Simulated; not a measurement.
# Se8Be4Ga, PBE: a self-consistent calculation at fixed positions

Program: an electronic-structure code (development build), plane waves with its own PAW datasets. The cell is a crystal's, with a point defect. It was generated, and needn't be a real material.

## Input

Lengths are in Å, energies in eV and positions fractional. Keys for the starting density, mixing and convergence are left out.

```yaml
crystal:
  lattice:
    - [0.011029, 5.240391, 5.292964]
    - [5.171703, 0.093858, 5.210134]
    - [5.177409, 5.163268, 0.088153]
  atoms:
    - { symbol: Se, position: [0.390485, 0.400217, 0.389153] }
    - { symbol: Be, position: [0.807301, 0.3898, 0.405184] }
    - { symbol: Be, position: [0.390369, 0.397146, 0.804224] }
    - { symbol: Be, position: [0.392671, 0.808824, 0.405769] }
    - { symbol: Se, position: [0.637808, 0.635555, 0.632491] }
    - { symbol: Se, position: [0.110849, 0.629778, 0.62622] }
    - { symbol: Se, position: [0.63954, 0.628064, 0.091406] }
    - { symbol: Se, position: [0.63626, 0.099749, 0.640962] }
    - { symbol: Se, position: [0.143916, 0.133577, 0.138033] }
    - { symbol: Se, position: [0.582433, 0.13467, 0.149619] }
    - { symbol: Be, position: [0.13113, 0.127344, 0.58681] }
    - { symbol: Se, position: [0.143788, 0.594774, 0.130636] }
    - { symbol: Ga, position: [0.000309, 0.99701, 0.006215] }
kpoints:
  mp_grid: { grid: [3, 3, 3], shift: [0.5, 0.5, 0.0] }
magnetization:
  spin_polarized: false
scf:
  occupations: { method: methfessel_paxton, width: 0.2366 }
  lower_state_search: "off"
hamiltonian:
  pseudopotentials: { kind: paw }
  xc: pbe
total_charge: 1
basis:
  ecutwfc: 420
```

## Result

- Free energy: -47911.1277 eV per cell, -3685.4714 eV per atom (its zero depends on the PAW datasets)
- Energy extrapolated to zero smearing: -47911.1199 eV per cell
- Valence electrons: 148
- k-points at the start of the run: 14
- Spin: not polarised

Electrons near each atom are the smooth valence density's integral over a sphere (radii in Å: Se 1.40, Be 1.31, Ga 1.40). The spheres may overlap, only waves up to 11 Å⁻¹ are summed, and the values aren't ionic charges.

| Atom | Electrons |
|---|---|
| Se 1 | 14.95 |
| Be 2 | 1.44 |
| Be 3 | 1.48 |
| Be 4 | 1.46 |
| Se 5 | 14.73 |
| Se 6 | 14.91 |
| Se 7 | 14.77 |
| Se 8 | 14.84 |
| Se 9 | 14.79 |
| Se 10 | 14.84 |
| Be 11 | 1.16 |
| Se 12 | 14.89 |
| Ga 13 | 11.99 |

Long-wave Fourier components of the smooth valence density, as its integral over the cell times exp(-iG·r), in electrons:

| h k l | d, Å | Re | Im |
|---|---|---|---|
| 1 1 1 | 6.052 | 5.00 | -19.4 |
| 1 0 0 | 6.034 | -11.7 | -2.30 |
| 0 0 1 | 5.916 | 8.45 | -17.8 |
| 0 1 0 | 5.907 | -11.0 | 0.31 |
| 1 1 0 | 5.205 | 3.93 | 24.9 |
| 0 1 1 | 5.169 | 2.86 | -0.84 |
| 1 0 1 | 5.153 | 1.31 | -0.51 |
| 2 1 1 | 3.724 | -9.66 | 5.03 |
| 1 2 1 | 3.670 | -9.92 | 9.05 |
| 1 0 -1 | 3.666 | 34.4 | -3.66 |
| 1 1 2 | 3.655 | 12.9 | 4.82 |
| 1 -1 0 | 3.643 | 11.2 | -0.18 |
| 0 1 -1 | 3.603 | 33.5 | -2.19 |
| 2 2 1 | 3.165 | 12.4 | 9.09 |

This state isn't known to be the ground state.
